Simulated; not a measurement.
# F5VHf, r2SCAN with spin-orbit coupling: a self-consistent calculation at fixed positions

Program: an electronic-structure code (development build), plane waves with its own PAW datasets. The cell is a crystal's, with a point defect. It was generated, and needn't be a real material.

## Input

Lengths are in Å, energies in eV and positions fractional. Keys for the starting density, mixing and convergence are left out.

```yaml
crystal:
  lattice:
    - [-0.008072, 4.080181, 4.078077]
    - [4.133398, 0.005934, 4.06407]
    - [4.098776, 4.031553, 0.040556]
  atoms:
    - { symbol: F, position: [0.243349, 0.243899, 0.750667] }
    - { symbol: F, position: [0.74772, 0.760437, 0.228373] }
    - { symbol: F, position: [0.753956, 0.245332, 0.258601] }
    - { symbol: F, position: [0.245802, 0.7456, 0.246796] }
    - { symbol: F, position: [0.739206, 0.268304, 0.717417] }
    - { symbol: V, position: [0.493148, 0.472213, 0.533802], spin: 2, spin_axis: [-0.0014, 0.70729, 0.70692] }
    - { symbol: Hf, position: [0.997369, 0.005362, 0.983408] }
kpoints:
  mp_grid: { grid: [4, 4, 4], shift: [0.0, 0.5, 0.5] }
magnetization:
  noncollinear: true
  spin_orbit: true
scf:
  occupations: { method: gaussian, width: 0.1555 }
hamiltonian:
  pseudopotentials: { kind: paw_fr }
  xc: r2scan
basis:
  ecutwfc: 500
```

## Result

- Free energy: -22679.4793 eV per cell, -3239.9256 eV per atom (its zero depends on the PAW datasets)
- Energy extrapolated to zero smearing: -22679.4793 eV per cell
- Valence electrons: 74
- k-points at the start of the run: 64
- Spin: spinor wavefunctions
- Total spin moment of the cell: about (0.0, 2.8, 2.8) μB

Electrons near each atom are the smooth valence density's integral over a sphere (radii in Å: F 0.96, V 1.40, Hf 1.40). The spheres may overlap, only waves up to 11 Å⁻¹ are summed, and the values aren't ionic charges. The spin moments are the program's own, under a smooth weight round each atom that overlaps its neighbours', so an atom can show some of a neighbour's spin and they needn't add up to the total.

| Atom | Electrons | Spin moment (x, y, z), μB |
|---|---|---|
| F 1 | 6.82 | 0.00, 0.13, 0.13 |
| F 2 | 6.76 | 0.00, 0.06, 0.06 |
| F 3 | 6.75 | 0.00, 0.10, 0.10 |
| F 4 | 6.75 | 0.00, 0.07, 0.07 |
| F 5 | 6.85 | 0.00, 0.22, 0.22 |
| V 6 | 12.65 | 0.00, 1.73, 1.73 |
| Hf 7 | 24.03 | 0.00, 0.17, 0.17 |

Long-wave Fourier components of the smooth valence density, as its integral over the cell times exp(-iG·r), in electrons:

| h k l | d, Å | Re | Im |
|---|---|---|---|
| 1 0 0 | 4.732 | 10.9 | 6.22 |
| 1 1 1 | 4.720 | 9.79 | -4.63 |
| 0 1 0 | 4.709 | 10.9 | -8.75 |
| 0 0 1 | 4.657 | 10.3 | -2.10 |
| 0 1 1 | 4.120 | 48.4 | 2.71 |
| 1 0 1 | 4.053 | 36.0 | -0.55 |
| 1 1 0 | 4.051 | 35.9 | 1.69 |
| 1 -1 0 | 2.904 | 19.6 | -0.47 |
| 1 2 1 | 2.898 | 19.4 | 2.55 |
| 2 1 1 | 2.884 | 9.00 | -1.18 |
| 1 0 -1 | 2.879 | 19.2 | 0.15 |
| 1 1 2 | 2.874 | 19.2 | 1.21 |
| 0 1 -1 | 2.846 | 8.38 | 3.73 |
| 0 2 1 | 2.485 | 7.71 | 4.36 |

This state isn't known to be the ground state.
